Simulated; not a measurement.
# Mo2Rb4O8, PBE +U: a self-consistent calculation at fixed positions

Program: an electronic-structure code (development build), plane waves with its own PAW datasets. The cell is disordered. It was generated, and needn't be a real material.

## Input

Lengths are in Å, energies in eV and positions fractional. Keys for the starting density, mixing and convergence are left out.

```yaml
crystal:
  lattice:
    - [6.45894, -0.443501, -0.759143]
    - [-0.012791, 6.866492, -0.540566]
    - [0.42732, -0.263999, 6.626076]
  atoms:
    - { symbol: Mo, position: [0.472304, 0.680674, 0.909679] }
    - { symbol: Mo, position: [0.055566, 0.214048, 0.851713] }
    - { symbol: Rb, position: [0.925586, 0.565428, 0.261188] }
    - { symbol: Rb, position: [0.430443, 0.412366, 0.463507] }
    - { symbol: O, position: [0.539057, 0.715202, 0.259574] }
    - { symbol: O, position: [0.670706, 0.15392, 0.650511] }
    - { symbol: O, position: [0.089229, 0.844782, 0.873088] }
    - { symbol: O, position: [0.130171, 0.554579, 0.912662] }
    - { symbol: Rb, position: [0.308409, 0.921232, 0.540455] }
    - { symbol: Rb, position: [0.744916, 0.050042, 0.180091] }
    - { symbol: O, position: [0.073326, 0.613083, 0.661755] }
    - { symbol: O, position: [0.16276, 0.170286, 0.189894] }
    - { symbol: O, position: [0.848467, 0.363856, 0.617794] }
    - { symbol: O, position: [0.3237, 0.977419, 0.086831] }
kpoints:
  mp_grid: { grid: [3, 3, 3], shift: [0.5, 0.0, 0.0] }
magnetization:
  spin_polarized: false
scf:
  occupations: { method: fermi_dirac }
  lower_state_search: "off"
hamiltonian:
  pseudopotentials: { kind: paw }
  xc: pbe
  hubbard:
    projectors: all-electron-ortho-atomic
    sites: [{ species: Mo, l: d, u_eff: 1.51 }]
basis:
  ecutwfc: 420
```

## Result

- Free energy: -27493.7219 eV per cell, -1963.8373 eV per atom (its zero depends on the PAW datasets)
- Energy extrapolated to zero smearing: -27493.5730 eV per cell
- Valence electrons: 112
- k-points at the start of the run: 14
- Spin: not polarised

Electrons near each atom are the smooth valence density's integral over a sphere (radii in Å: Mo 1.40, Rb 1.40, O 0.95). The spheres may overlap, only waves up to 11 Å⁻¹ are summed, and the values aren't ionic charges.

| Atom | Electrons |
|---|---|
| Mo 1 | 12.09 |
| Mo 2 | 12.00 |
| Rb 3 | 7.49 |
| Rb 4 | 7.51 |
| O 5 | 5.46 |
| O 6 | 5.35 |
| O 7 | 5.30 |
| O 8 | 5.38 |
| Rb 9 | 7.52 |
| Rb 10 | 7.50 |
| O 11 | 5.33 |
| O 12 | 5.40 |
| O 13 | 5.34 |
| O 14 | 5.31 |

Eigenvalues of the Hubbard occupation matrices (for one spin):

- Mo 1 4d: 0.16 0.25 0.31 0.78 0.91
- Mo 2 4d: 0.18 0.28 0.31 0.67 0.88

Long-wave Fourier components of the smooth valence density, as its integral over the cell times exp(-iG·r), in electrons:

| h k l | d, Å | Re | Im |
|---|---|---|---|
| 0 1 0 | 6.824 | -1.65 | 2.17 |
| 0 0 1 | 6.588 | 10.5 | 8.51 |
| 1 0 0 | 6.496 | 5.61 | -14.1 |
| 0 1 -1 | 5.056 | 3.72 | 13.6 |
| 1 -1 0 | 4.871 | -12.0 | 12.2 |
| 1 0 -1 | 4.764 | -0.39 | -19.8 |
| 1 1 0 | 4.555 | 4.23 | -17.8 |
| 1 0 1 | 4.498 | 13.3 | 1.82 |
| 0 1 1 | 4.476 | 9.65 | 2.88 |
| 1 -1 1 | 4.001 | 4.31 | 3.74 |
| 1 1 -1 | 3.979 | 0.85 | -23.0 |
| 1 -1 -1 | 3.837 | 11.6 | 25.3 |
| 1 1 1 | 3.551 | -2.52 | 1.48 |
| 0 2 0 | 3.412 | -3.26 | -16.0 |

This state isn't known to be the ground state.
